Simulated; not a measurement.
# NaYSe2, r2SCAN: a self-consistent calculation at fixed positions

Program: an electronic-structure code (development build), plane waves with its own PAW datasets. The cell is a known structure type with other elements put in, at an estimated volume, with no exact symmetry. It was generated, and needn't be a real material.

## Input

Lengths are in Å, energies in eV and positions fractional. Keys for the starting density, mixing and convergence are left out.

```yaml
crystal:
  lattice:
    - [4.11096879, -0.00328045, -0.00195263]
    - [-2.05832558, 3.57058506, 0.00230263]
    - [-2.05966143, 1.19381813, 6.81931895]
  atoms:
    - { symbol: Na, position: [0.99407, 0.962685, 0.020104] }
    - { symbol: "Y", position: [0.54697, 0.440141, 0.506654] }
    - { symbol: Se, position: [0.189507, 0.727436, 0.724991] }
    - { symbol: Se, position: [0.794603, 0.232403, 0.297119] }
kpoints:
  mp_grid: { grid: [5, 5, 3], shift: [0.5, 0.0, 0.0] }
magnetization:
  spin_polarized: false
scf:
  occupations: { method: fermi_dirac, width: 0.0723 }
  lower_state_search: "off"
hamiltonian:
  pseudopotentials: { kind: paw }
  xc: r2scan
basis:
  ecutwfc: 500
```

## Result

- Free energy: -16311.9056 eV per cell, -4077.9764 eV per atom (its zero depends on the PAW datasets)
- Energy extrapolated to zero smearing: -16311.9056 eV per cell
- Valence electrons: 52
- k-points at the start of the run: 38
- Spin: not polarised

Electrons near each atom are the smooth valence density's integral over a sphere (radii in Å: Na 1.40, Y 1.40, Se 1.40). The spheres may overlap, only waves up to 11 Å⁻¹ are summed, and the values aren't ionic charges.

| Atom | Electrons |
|---|---|
| Na 1 | 8.21 |
| Y 2 | 8.97 |
| Se 3 | 15.25 |
| Se 4 | 15.27 |

Long-wave Fourier components of the smooth valence density, as the integral over the cell of the density times exp(-iG·r), in electrons:

| h k l | d, Å | Re | Im |
|---|---|---|---|
| 0 0 1 | 6.818 | -7.58 | -0.18 |
| 0 1 0 | 3.515 | 0.77 | -0.68 |
| 1 -1 -1 | 3.513 | -0.03 | 3.14 |
| 1 0 0 | 3.507 | 9.03 | 2.45 |
| 0 0 2 | 3.409 | -8.39 | 0.71 |
| 0 1 1 | 3.370 | -10.4 | 1.40 |
| 1 -1 0 | 3.365 | -10.9 | -3.38 |
| 1 0 -1 | 3.362 | -10.7 | -3.17 |
| 1 -1 -2 | 2.926 | 32.1 | -1.09 |
| 0 1 -1 | 2.926 | 31.5 | 8.49 |
| 1 0 1 | 2.921 | 29.6 | -2.60 |
| 0 1 2 | 2.690 | 11.2 | -1.57 |
| 1 0 -2 | 2.686 | 4.06 | 3.29 |
| 1 -1 1 | 2.686 | 12.9 | -0.47 |

This state isn't known to be the ground state.
